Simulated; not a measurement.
# SiP, PBE0: a self-consistent calculation at fixed positions

Program: an electronic-structure code (development build), plane waves with its own PAW datasets. The cell is a known structure type with other elements put in, at an estimated volume. It was generated, and needn't be a real material.

## Input

Lengths are in Å, energies in eV and positions fractional. Keys for the starting density, mixing and convergence are left out.

```yaml
crystal:
  lattice:
    - [0.0, 2.541754, 2.541754]
    - [2.541754, 0.0, 2.541754]
    - [2.541754, 2.541754, 0.0]
  atoms:
    - { symbol: Si, position: [0.0, 0.0, 0.0] }
    - { symbol: P, position: [0.25, 0.25, 0.25] }
kpoints:
  mp_grid: { grid: [4, 4, 4], shift: [0, 0, 0] }
magnetization:
  spin_polarized: false
scf:
  occupations: { method: methfessel_paxton, width: 0.0612 }
hamiltonian:
  pseudopotentials: { kind: paw }
  xc: pbe0
basis:
  ecutwfc: 420
```

## Result

The hybrid ran on the mesh above. Its free energy and density were then corrected to a 6×6×6 mesh, by adding the change that a PBE run showed between the two meshes.

- Free energy: -1392.1051 eV per cell, -696.0526 eV per atom (its zero depends on the PAW datasets)
- Valence electrons: 9
- k-points at the start of the run: 8
- Spin: not polarised

Electrons near each atom are the smooth valence density's integral over a sphere (radii in Å: Si 1.40, P 1.39). The spheres may overlap, only waves up to 11 Å⁻¹ are summed, and the values aren't ionic charges.

| Atom | Electrons |
|---|---|
| Si 1 | 3.96 |
| P 2 | 5.12 |

Long-wave Fourier components of the smooth valence density, as the integral over the cell of the density times exp(-iG·r), in electrons:

| h k l | d, Å | Re | Im |
|---|---|---|---|
| 0 0 1 | 2.935 | 0.98 | -1.69 |
| 0 1 0 | 2.935 | 0.98 | -1.69 |
| 1 0 0 | 2.935 | 0.98 | -1.69 |
| 1 1 1 | 2.935 | 0.98 | 1.69 |
| 0 1 1 | 2.542 | -0.58 | 0.00 |
| 1 0 1 | 2.542 | -0.58 | 0.00 |
| 1 1 0 | 2.542 | -0.58 | 0.00 |
| 0 1 -1 | 1.797 | -0.04 | 0.00 |
| 1 0 -1 | 1.797 | -0.04 | 0.00 |
| 1 1 2 | 1.797 | -0.04 | 0.00 |
| 1 2 1 | 1.797 | -0.04 | 0.00 |
| 1 -1 0 | 1.797 | -0.04 | 0.00 |
| 2 1 1 | 1.797 | -0.04 | 0.00 |
| 0 1 2 | 1.533 | -0.26 | -0.25 |

A later search on this cell and these settings reached a state 17 meV per atom lower, so the state above isn't the ground state.
